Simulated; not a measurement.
# CaPtC2O6, PBE: a self-consistent calculation at fixed positions

Program: an electronic-structure code (development build), plane waves with its own PAW datasets. The cell is a known structure type with other elements put in, at an estimated volume. It was generated, and needn't be a real material.

## Input

Lengths are in Å, energies in eV and positions fractional. Keys for the starting density, mixing and convergence are left out.

```yaml
crystal:
  lattice:
    - [2.395378, 4.148912, 0.0]
    - [-2.395378, 4.148912, 0.0]
    - [-2.395378, 1.382968, 5.316425]
  atoms:
    - { symbol: Ca, position: [0.0, 0.0, 0.0] }
    - { symbol: Pt, position: [0.5, 0.0, 0.5] }
    - { symbol: C, position: [0.2429, 0.5142, 0.7287] }
    - { symbol: C, position: [0.7571, 0.4858, 0.2713] }
    - { symbol: O, position: [0.4924, 0.2294, 0.7317] }
    - { symbol: O, position: [0.2782, 0.7607, 0.7317] }
    - { symbol: O, position: [0.9611, 0.5465, 0.7317] }
    - { symbol: O, position: [0.5076, 0.7706, 0.2683] }
    - { symbol: O, position: [0.7218, 0.2393, 0.2683] }
    - { symbol: O, position: [0.0389, 0.4535, 0.2683] }
kpoints:
  mp_grid: { grid: [5, 5, 4], shift: [0.0, 0.5, 0.0] }
magnetization:
  spin_polarized: false
scf:
  occupations: { method: fermi_dirac, width: 0.0815 }
  lower_state_search: "off"
hamiltonian:
  pseudopotentials: { kind: paw }
  xc: pbe
basis:
  ecutwfc: 420
```

## Result

- Free energy: -18244.2678 eV per cell, -1824.4268 eV per atom (its zero depends on the PAW datasets)
- Energy extrapolated to zero smearing: -18244.2340 eV per cell
- Valence electrons: 72
- k-points at the start of the run: 51
- Spin: not polarised

Electrons near each atom are the smooth valence density's integral over a sphere (radii in Å: Ca 1.40, Pt 1.40, C 1.06, O 0.95). The spheres may overlap, only waves up to 11 Å⁻¹ are summed, and the values aren't ionic charges.

| Atom | Electrons |
|---|---|
| Ca 1 | 8.52 |
| Pt 2 | 17.26 |
| C 3 | 6.07 |
| C 4 | 6.07 |
| O 5 | 6.01 |
| O 6 | 6.01 |
| O 7 | 6.01 |
| O 8 | 6.01 |
| O 9 | 6.01 |
| O 10 | 6.01 |

Long-wave Fourier components of the smooth valence density, as its integral over the cell times exp(-iG·r), in electrons:

| h k l | d, Å | Re | Im |
|---|---|---|---|
| 0 0 1 | 5.316 | -11.7 | 0.00 |
| 0 1 1 | 4.015 | -8.25 | 0.00 |
| 1 0 0 | 4.015 | -8.25 | 0.00 |
| 1 1 0 | 4.015 | -8.25 | 0.00 |
| 0 1 0 | 3.681 | 6.71 | 0.00 |
| 1 0 -1 | 3.681 | 6.71 | 0.00 |
| 1 1 1 | 3.681 | 6.71 | 0.00 |
| 0 1 2 | 2.875 | 26.6 | 0.00 |
| 1 0 1 | 2.875 | 26.6 | 0.00 |
| 1 1 -1 | 2.875 | 26.6 | 0.00 |
| 0 0 2 | 2.658 | -12.8 | 0.00 |
| 0 1 -1 | 2.529 | -0.64 | 0.00 |
| 1 1 2 | 2.529 | -0.65 | 0.00 |
| 1 0 -2 | 2.529 | -0.64 | 0.00 |

This state isn't known to be the ground state.
